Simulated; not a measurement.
# NaF6P, r2SCAN: a self-consistent calculation at fixed positions

Program: an electronic-structure code (development build), plane waves with its own PAW datasets. The cell is a known structure type with other elements put in, at an estimated volume, with no exact symmetry. It was generated, and needn't be a real material.

## Input

Lengths are in Å, energies in eV and positions fractional. Keys for the starting density, mixing and convergence are left out.

```yaml
crystal:
  lattice:
    - [0.03420835, 3.72085769, 3.73638201]
    - [3.66844723, -0.03931995, 3.80991032]
    - [3.69616779, 3.82210656, -0.06704051]
  atoms:
    - { symbol: Na, position: [0.52014, 0.486503, 0.489954] }
    - { symbol: F, position: [0.805074, 0.207596, 0.180058] }
    - { symbol: F, position: [0.222046, 0.775436, 0.204874] }
    - { symbol: F, position: [0.215275, 0.802945, 0.795945] }
    - { symbol: F, position: [0.792788, 0.186525, 0.817107] }
    - { symbol: F, position: [0.185875, 0.199167, 0.805889] }
    - { symbol: F, position: [0.801355, 0.802129, 0.198056] }
    - { symbol: P, position: [0.003157, 0.990987, 0.007021] }
kpoints:
  mp_grid: { grid: [4, 4, 4], shift: [0.5, 0.5, 0.5] }
magnetization:
  spin_polarized: false
scf:
  occupations: { method: fermi_dirac, width: 0.0352 }
  lower_state_search: "off"
hamiltonian:
  pseudopotentials: { kind: paw }
  xc: r2scan
basis:
  ecutwfc: 500
```

## Result

- Free energy: -7109.8796 eV per cell, -888.7350 eV per atom (its zero depends on the PAW datasets)
- Energy extrapolated to zero smearing: -7109.8796 eV per cell
- Valence electrons: 56
- k-points at the start of the run: 32
- Spin: not polarised

Electrons near each atom are the smooth valence density's integral over a sphere (radii in Å: Na 1.40, F 0.96, P 1.39). The spheres may overlap, only waves up to 11 Å⁻¹ are summed, and the values aren't ionic charges.

| Atom | Electrons |
|---|---|
| Na 1 | 8.38 |
| F 2 | 7.07 |
| F 3 | 6.93 |
| F 4 | 7.03 |
| F 5 | 7.01 |
| F 6 | 7.02 |
| F 7 | 7.01 |
| P 8 | 15.62 |

Long-wave Fourier components of the smooth valence density, as its integral over the cell times exp(-iG·r), in electrons:

| h k l | d, Å | Re | Im |
|---|---|---|---|
| 0 0 1 | 4.407 | 8.13 | -0.56 |
| 0 1 0 | 4.363 | 6.27 | -0.24 |
| 1 1 1 | 4.307 | 7.66 | -0.16 |
| 1 0 0 | 4.254 | 5.77 | 0.70 |
| 1 1 0 | 3.805 | 24.1 | -0.85 |
| 1 0 1 | 3.789 | 23.3 | 1.07 |
| 0 1 1 | 3.665 | 23.6 | 1.09 |
| 0 1 -1 | 2.736 | 1.37 | -2.55 |
| 1 1 2 | 2.656 | 1.91 | 0.74 |
| 1 2 1 | 2.642 | 1.51 | 2.24 |
| 1 0 -1 | 2.637 | 1.47 | -0.22 |
| 2 1 1 | 2.636 | 0.84 | -1.66 |
| 1 -1 0 | 2.612 | 0.00 | 0.80 |
| 1 0 2 | 2.312 | -5.63 | 1.68 |

This state isn't known to be the ground state.
